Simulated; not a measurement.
# N, PBE: a self-consistent calculation at fixed positions

Program: an electronic-structure code (development build), plane waves with its own PAW datasets. The system is an isolated atom, molecule or cluster in a periodic box.

## Input

Lengths are in Å, energies in eV and positions fractional. Keys for the starting density, mixing and convergence are left out.

```yaml
crystal:
  lattice:
    - [7.561786, 0.0, 0.0]
    - [0.0, 7.532712, 0.0]
    - [0.0, 0.0, 7.888539]
  atoms:
    - { symbol: "N", position: [0.5, 0.5, 0.5], spin: 3.0 }
kpoints:
  mp_grid: { grid: [1, 1, 1], shift: [0.0, 0.0, 0.0] }
magnetization:
  spin_polarized: true
scf:
  occupations: { method: gaussian, width: 0.1865 }
hamiltonian:
  pseudopotentials: { kind: paw }
  xc: pbe
basis:
  ecutwfc: 420
```

## Result

- Free energy: -378.7283 eV per cell, -378.7283 eV per atom (its zero depends on the PAW datasets)
- Energy extrapolated to zero smearing: -378.7283 eV per cell
- Valence electrons: 5
- k-points at the start of the run: 1
- Spin: collinear
- Total spin moment of the cell: about 3.0 μB

Electrons near each atom are the smooth valence density's integral over a sphere (radii in Å: N 1.02). The spheres may overlap, only waves up to 11 Å⁻¹ are summed, and the values aren't ionic charges. The spin moments are the program's own, from other spheres that don't overlap.

| Atom | Electrons | Spin moment, μB |
|---|---|---|
| N 1 | 4.03 | 3.00 |

Long-wave Fourier components of the smooth valence density, as its integral over the cell times exp(-iG·r), in electrons:

| h k l | d, Å | Re | Im |
|---|---|---|---|
| 0 0 1 | 7.888 | -4.65 | 0.00 |
| 1 0 0 | 7.562 | -4.62 | 0.00 |
| 0 1 0 | 7.533 | -4.62 | 0.00 |
| 1 0 1 | 5.459 | 4.31 | 0.00 |
| 1 0 -1 | 5.459 | 4.31 | 0.00 |
| 0 1 1 | 5.448 | 4.31 | 0.00 |
| 0 1 -1 | 5.448 | 4.31 | 0.00 |
| 1 1 0 | 5.337 | 4.28 | 0.00 |
| 1 -1 0 | 5.337 | 4.28 | 0.00 |
| 1 1 1 | 4.420 | -4.00 | 0.00 |
| 1 1 -1 | 4.420 | -4.00 | 0.00 |
| 1 -1 1 | 4.420 | -4.00 | 0.00 |
| 1 -1 -1 | 4.420 | -4.00 | 0.00 |
| 0 0 2 | 3.944 | 3.79 | 0.00 |

This state isn't known to be the ground state.
